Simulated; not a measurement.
# Sb2Li2Te8, PBE: a self-consistent calculation at fixed positions

Program: an electronic-structure code (development build), plane waves with its own PAW datasets. The cell is a known structure type with other elements put in, then strained and with its atoms displaced. It was generated, and needn't be a real material.

## Input

Lengths are in Å, energies in eV and positions fractional. Keys for the starting density, mixing and convergence are left out.

```yaml
crystal:
  lattice:
    - [-3.20546, -0.010372, 8.394185]
    - [0.032809, 4.404848, 0.006558]
    - [-8.866872, -0.065575, 0.169085]
  atoms:
    - { symbol: Sb, position: [0.018258, 0.992345, 0.001111] }
    - { symbol: Sb, position: [0.504166, 0.001081, 0.508535] }
    - { symbol: Li, position: [0.254705, 0.504968, 0.233438] }
    - { symbol: Li, position: [0.740341, 0.47041, 0.76678] }
    - { symbol: Te, position: [0.985698, 0.04254, 0.740604] }
    - { symbol: Te, position: [0.50033, 0.071892, 0.809137] }
    - { symbol: Te, position: [0.988461, 0.946868, 0.287452] }
    - { symbol: Te, position: [0.497227, 0.984389, 0.201389] }
    - { symbol: Te, position: [0.247436, 0.440833, 0.948706] }
    - { symbol: Te, position: [0.274144, 0.404641, 0.542994] }
    - { symbol: Te, position: [0.771546, 0.608489, 0.032441] }
    - { symbol: Te, position: [0.742152, 0.586944, 0.457553] }
kpoints:
  mp_grid: { grid: [2, 4, 3], shift: [0.0, 0.0, 0.0] }
magnetization:
  spin_polarized: false
scf:
  occupations: { method: fermi_dirac }
  lower_state_search: "off"
hamiltonian:
  pseudopotentials: { kind: paw }
  xc: pbe
basis:
  ecutwfc: 420
```

## Result

- Free energy: -69215.0118 eV per cell, -5767.9176 eV per atom (its zero depends on the PAW datasets)
- Energy extrapolated to zero smearing: -69214.8943 eV per cell
- Valence electrons: 164
- k-points at the start of the run: 14
- Spin: not polarised

Electrons near each atom are the smooth valence density's integral over a sphere (radii in Å: Sb 1.40, Li 1.40, Te 1.40). The spheres may overlap, only waves up to 11 Å⁻¹ are summed, and the values aren't ionic charges.

| Atom | Electrons |
|---|---|
| Sb 1 | 13.52 |
| Sb 2 | 13.29 |
| Li 3 | 2.68 |
| Li 4 | 2.81 |
| Te 5 | 14.23 |
| Te 6 | 14.22 |
| Te 7 | 14.28 |
| Te 8 | 14.11 |
| Te 9 | 14.19 |
| Te 10 | 14.12 |
| Te 11 | 14.15 |
| Te 12 | 14.16 |

Long-wave Fourier components of the smooth valence density, as its integral over the cell times exp(-iG·r), in electrons:

| h k l | d, Å | Re | Im |
|---|---|---|---|
| 1 0 0 | 8.332 | -1.20 | 0.96 |
| 0 0 1 | 8.222 | 6.02 | 2.43 |
| 1 0 1 | 7.399 | 27.1 | -3.00 |
| 1 0 -1 | 4.992 | 7.70 | -1.05 |
| 2 0 1 | 4.448 | 3.60 | -2.85 |
| 0 1 0 | 4.404 | 23.2 | -0.52 |
| 1 0 2 | 4.398 | -5.80 | 2.69 |
| 2 0 0 | 4.166 | 18.1 | 6.07 |
| 0 0 2 | 4.111 | 17.5 | 6.13 |
| 0 1 -1 | 3.907 | -15.5 | 3.74 |
| 1 1 0 | 3.899 | -22.0 | 8.85 |
| 1 -1 0 | 3.888 | 23.4 | -4.67 |
| 0 1 1 | 3.858 | 21.8 | 0.26 |
| 1 -1 1 | 3.802 | -0.52 | -0.61 |

This state isn't known to be the ground state.
